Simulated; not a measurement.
# Cu2Al2O4, PBE +U: a self-consistent calculation at fixed positions

Program: an electronic-structure code (development build), plane waves with its own PAW datasets. The cell is strained, with displaced atoms. It was generated, and needn't be a real material.

## Input

Lengths are in Å, energies in eV and positions fractional. Keys for the starting density, mixing and convergence are left out.

```yaml
crystal:
  lattice:
    - [2.877613, -0.006978, 0.020657]
    - [-1.44485, 2.507078, 0.024789]
    - [0.082603, 0.162153, 11.441828]
  atoms:
    - { symbol: Cu, position: [0.324673, 0.667925, 0.255236] }
    - { symbol: Cu, position: [0.672015, 0.340027, 0.755228] }
    - { symbol: Al, position: [0.002248, 0.987334, 0.996914] }
    - { symbol: Al, position: [0.010379, 0.012946, 0.487304] }
    - { symbol: O, position: [0.334636, 0.707342, 0.075204] }
    - { symbol: O, position: [0.696867, 0.369469, 0.586217] }
    - { symbol: O, position: [0.312001, 0.669622, 0.402882] }
    - { symbol: O, position: [0.689664, 0.29976, 0.918964] }
kpoints:
  mp_grid: { grid: [7, 7, 2], shift: [0.5, 0.5, 0.5] }
magnetization:
  spin_polarized: false
scf:
  occupations: { method: fermi_dirac }
hamiltonian:
  pseudopotentials: { kind: paw }
  xc: pbe
  hubbard:
    projectors: all-electron-ortho-atomic
    sites: [{ species: Cu, l: d, u_eff: 6.06 }]
basis:
  ecutwfc: 420
```

## Result

- Free energy: -16598.9361 eV per cell, -2074.8670 eV per atom (its zero depends on the PAW datasets)
- Energy extrapolated to zero smearing: -16598.9361 eV per cell
- Valence electrons: 68
- k-points at the start of the run: 49
- Spin: not polarised

Electrons near each atom are the smooth valence density's integral over a sphere (radii in Å: Cu 1.40, Al 1.40, O 0.95). The spheres may overlap, only waves up to 11 Å⁻¹ are summed, and the values aren't ionic charges.

| Atom | Electrons |
|---|---|
| Cu 1 | 19.16 |
| Cu 2 | 18.77 |
| Al 3 | 4.23 |
| Al 4 | 3.40 |
| O 5 | 5.85 |
| O 6 | 5.75 |
| O 7 | 5.95 |
| O 8 | 5.89 |

Eigenvalues of the Hubbard occupation matrices (for one spin):

- Cu 1 3d: 0.90 0.99 1.00 1.00 1.00
- Cu 2 3d: 0.91 0.99 0.99 1.00 1.00

Long-wave Fourier components of the smooth valence density, as the integral over the cell of the density times exp(-iG·r), in electrons:

| h k l | d, Å | Re | Im |
|---|---|---|---|
| 0 0 1 | 11.438 | 0.55 | -0.28 |
| 0 0 2 | 5.719 | -20.5 | 3.10 |
| 0 0 3 | 3.812 | 2.61 | 0.10 |
| 0 0 4 | 2.859 | 20.0 | -4.72 |
| 0 1 0 | 2.503 | -20.2 | 0.98 |
| 1 -1 0 | 2.500 | -23.7 | -0.59 |
| 1 0 0 | 2.489 | -18.1 | 0.19 |
| 0 1 1 | 2.459 | 31.3 | -1.95 |
| 1 0 1 | 2.446 | -31.1 | 0.91 |
| 1 -1 -1 | 2.443 | -29.7 | -1.01 |
| 1 -1 1 | 2.442 | 26.7 | 1.02 |
| 0 1 -1 | 2.431 | -27.3 | -0.03 |
| 1 0 -1 | 2.419 | 29.5 | 0.64 |
| 0 1 2 | 2.317 | 10.7 | -0.72 |

This state isn't known to be the ground state.
